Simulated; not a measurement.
# Rb2Cl6V2, PBE: a self-consistent calculation at fixed positions

Program: an electronic-structure code (development build), plane waves with its own PAW datasets. The cell is strained, with displaced atoms. It was generated, and needn't be a real material.

## Input

Lengths are in Å, energies in eV and positions fractional. Keys for the starting density, mixing and convergence are left out.

```yaml
crystal:
  lattice:
    - [7.410253, -0.009988, -0.078602]
    - [-3.713777, 6.338771, -0.022893]
    - [-0.066718, -0.060958, 6.104348]
  atoms:
    - { symbol: Rb, position: [0.321947, 0.650522, 0.749207] }
    - { symbol: Rb, position: [0.649592, 0.314309, 0.246546] }
    - { symbol: Cl, position: [0.121429, 0.311804, 0.250189] }
    - { symbol: Cl, position: [0.854895, 0.160386, 0.744891] }
    - { symbol: Cl, position: [0.651888, 0.836375, 0.23435] }
    - { symbol: Cl, position: [0.850951, 0.664326, 0.732737] }
    - { symbol: Cl, position: [0.167176, 0.840281, 0.234943] }
    - { symbol: Cl, position: [0.354761, 0.193293, 0.74586] }
    - { symbol: V, position: [0.013709, 0.001062, 0.994501] }
    - { symbol: V, position: [0.013099, 0.00334, 0.567825] }
kpoints:
  mp_grid: { grid: [3, 3, 3], shift: [0.0, 0.5, 0.5] }
magnetization:
  spin_polarized: false
scf:
  occupations: { method: fermi_dirac }
  lower_state_search: "off"
hamiltonian:
  pseudopotentials: { kind: paw }
  xc: pbe
basis:
  ecutwfc: 420
```

## Result

- Free energy: -18849.1552 eV per cell, -1884.9155 eV per atom (its zero depends on the PAW datasets)
- Energy extrapolated to zero smearing: -18849.0192 eV per cell
- Valence electrons: 86
- k-points at the start of the run: 14
- Spin: not polarised

Electrons near each atom are the smooth valence density's integral over a sphere (radii in Å: Rb 1.40, Cl 1.28, V 1.40). The spheres may overlap, only waves up to 11 Å⁻¹ are summed, and the values aren't ionic charges.

| Atom | Electrons |
|---|---|
| Rb 1 | 7.43 |
| Rb 2 | 7.43 |
| Cl 3 | 6.20 |
| Cl 4 | 6.28 |
| Cl 5 | 6.16 |
| Cl 6 | 6.23 |
| Cl 7 | 6.20 |
| Cl 8 | 6.22 |
| V 9 | 11.86 |
| V 10 | 12.02 |

Long-wave Fourier components of the smooth valence density, as its integral over the cell times exp(-iG·r), in electrons:

| h k l | d, Å | Re | Im |
|---|---|---|---|
| 1 -1 0 | 6.404 | 21.1 | -0.61 |
| 1 0 0 | 6.387 | 22.9 | -2.21 |
| 0 1 0 | 6.333 | 22.2 | -1.95 |
| 0 0 1 | 6.102 | 1.32 | 5.04 |
| 1 0 -1 | 4.477 | -2.24 | -5.86 |
| 0 1 -1 | 4.439 | 3.10 | -1.33 |
| 1 -1 -1 | 4.437 | 1.46 | -6.16 |
| 1 -1 1 | 4.399 | -0.24 | 6.41 |
| 0 1 1 | 4.351 | 0.10 | 2.62 |
| 1 0 1 | 4.350 | 3.11 | 4.84 |
| 2 -1 0 | 3.704 | 19.8 | -0.66 |
| 1 -2 0 | 3.673 | 20.1 | 0.18 |
| 1 1 0 | 3.663 | 20.4 | -0.84 |
| 2 -2 0 | 3.202 | -2.34 | -2.29 |

This state isn't known to be the ground state.
